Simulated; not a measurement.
# Rh4Sr2, PBE: a self-consistent calculation at fixed positions

Program: an electronic-structure code (development build), plane waves with its own PAW datasets. The cell is strained, with displaced atoms. It was generated, and needn't be a real material.

## Input

Lengths are in Å, energies in eV and positions fractional. Keys for the starting density, mixing and convergence are left out.

```yaml
crystal:
  lattice:
    - [0.012646, 3.789746, 3.735489]
    - [3.825469, 0.037627, 3.710509]
    - [3.909279, 3.848575, -0.046183]
  atoms:
    - { symbol: Rh, position: [0.628011, 0.622403, 0.632623] }
    - { symbol: Rh, position: [0.125308, 0.625938, 0.623166] }
    - { symbol: Rh, position: [0.633167, 0.617559, 0.125358] }
    - { symbol: Rh, position: [0.626521, 0.134918, 0.632908] }
    - { symbol: Sr, position: [0.011877, 0.000127, 0.994214] }
    - { symbol: Sr, position: [0.248613, 0.247193, 0.253683] }
kpoints:
  mp_grid: { grid: [4, 4, 4], shift: [0.5, 0.0, 0.0] }
magnetization:
  spin_polarized: false
scf:
  occupations: { method: fermi_dirac }
hamiltonian:
  pseudopotentials: { kind: paw }
  xc: pbe
basis:
  ecutwfc: 420
```

## Result

- Free energy: -32701.3223 eV per cell, -5450.2204 eV per atom (its zero depends on the PAW datasets)
- Energy extrapolated to zero smearing: -32701.2171 eV per cell
- Valence electrons: 88
- k-points at the start of the run: 32
- Spin: not polarised

Electrons near each atom are the smooth valence density's integral over a sphere (radii in Å: Rh 1.40, Sr 1.40). The spheres may overlap, only waves up to 11 Å⁻¹ are summed, and the values aren't ionic charges.

| Atom | Electrons |
|---|---|
| Rh 1 | 16.33 |
| Rh 2 | 16.33 |
| Rh 3 | 16.31 |
| Rh 4 | 16.34 |
| Sr 5 | 8.25 |
| Sr 6 | 8.25 |

Long-wave Fourier components of the smooth valence density, as its integral over the cell times exp(-iG·r), in electrons:

| h k l | d, Å | Re | Im |
|---|---|---|---|
| 0 0 1 | 4.462 | -11.9 | 13.6 |
| 1 1 1 | 4.390 | -13.2 | -12.0 |
| 1 0 0 | 4.372 | -11.7 | 12.7 |
| 0 1 0 | 4.334 | -13.5 | 11.3 |
| 0 1 1 | 3.860 | 0.52 | 0.15 |
| 1 0 1 | 3.799 | -1.04 | -0.08 |
| 1 1 0 | 3.746 | 0.90 | -0.64 |
| 1 1 2 | 2.742 | 8.00 | -0.56 |
| 1 0 -1 | 2.713 | 7.94 | 0.96 |
| 0 1 -1 | 2.674 | 7.77 | 0.13 |
| 1 -1 0 | 2.674 | 7.77 | -2.16 |
| 1 2 1 | 2.663 | 7.90 | 2.38 |
| 2 1 1 | 2.660 | 7.64 | -1.55 |
| 0 1 2 | 2.347 | 14.4 | 16.2 |

This state isn't known to be the ground state.
